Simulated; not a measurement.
# HfRb2Cl6, LDA: a self-consistent calculation at fixed positions

Program: an electronic-structure code (development build), plane waves with its own PAW datasets. The cell is a known structure type with other elements put in, at an estimated volume. It was generated, and needn't be a real material.

## Input

Lengths are in Å, energies in eV and positions fractional. Keys for the starting density, mixing and convergence are left out.

```yaml
crystal:
  lattice:
    - [0.0, 5.15007, 5.15007]
    - [5.15007, 0.0, 5.15007]
    - [5.15007, 5.15007, 0.0]
  atoms:
    - { symbol: Hf, position: [0.0, 0.0, 0.0] }
    - { symbol: Rb, position: [0.25, 0.25, 0.25] }
    - { symbol: Rb, position: [0.75, 0.75, 0.75] }
    - { symbol: Cl, position: [0.76, 0.24, 0.24] }
    - { symbol: Cl, position: [0.24, 0.76, 0.24] }
    - { symbol: Cl, position: [0.24, 0.76, 0.76] }
    - { symbol: Cl, position: [0.76, 0.24, 0.76] }
    - { symbol: Cl, position: [0.24, 0.24, 0.76] }
    - { symbol: Cl, position: [0.76, 0.76, 0.24] }
kpoints:
  mp_grid: { grid: [3, 3, 3], shift: [0.0, 0.0, 0.0] }
magnetization:
  spin_polarized: false
scf:
  occupations: { method: fermi_dirac }
  lower_state_search: "off"
hamiltonian:
  pseudopotentials: { kind: paw }
  xc: lda
basis:
  ecutwfc: 420
```

## Result

- Free energy: -28100.3298 eV per cell, -3122.2589 eV per atom (its zero depends on the PAW datasets)
- Energy extrapolated to zero smearing: -28100.3298 eV per cell
- Valence electrons: 86
- k-points at the start of the run: 4
- Spin: not polarised

Electrons near each atom are the smooth valence density's integral over a sphere (radii in Å: Hf 1.40, Rb 1.40, Cl 1.28). The spheres may overlap, only waves up to 11 Å⁻¹ are summed, and the values aren't ionic charges.

| Atom | Electrons |
|---|---|
| Hf 1 | 23.96 |
| Rb 2 | 7.42 |
| Rb 3 | 7.42 |
| Cl 4 | 6.20 |
| Cl 5 | 6.20 |
| Cl 6 | 6.20 |
| Cl 7 | 6.20 |
| Cl 8 | 6.20 |
| Cl 9 | 6.20 |

Long-wave Fourier components of the smooth valence density, as its integral over the cell times exp(-iG·r), in electrons:

| h k l | d, Å | Re | Im |
|---|---|---|---|
| 0 0 1 | 5.947 | 25.1 | 0.00 |
| 0 1 0 | 5.947 | 25.1 | 0.00 |
| 1 0 0 | 5.947 | 25.1 | 0.00 |
| 1 1 1 | 5.947 | 25.1 | 0.00 |
| 0 1 1 | 5.150 | 20.2 | 0.00 |
| 1 0 1 | 5.150 | 20.2 | 0.00 |
| 1 1 0 | 5.150 | 20.2 | 0.00 |
| 0 1 -1 | 3.642 | 20.8 | 0.00 |
| 1 0 -1 | 3.642 | 20.8 | 0.00 |
| 1 1 2 | 3.642 | 20.8 | 0.00 |
| 1 2 1 | 3.642 | 20.8 | 0.00 |
| 1 -1 0 | 3.642 | 20.8 | 0.00 |
| 2 1 1 | 3.642 | 20.8 | 0.00 |
| 0 1 2 | 3.106 | 17.2 | 0.00 |

This state isn't known to be the ground state.
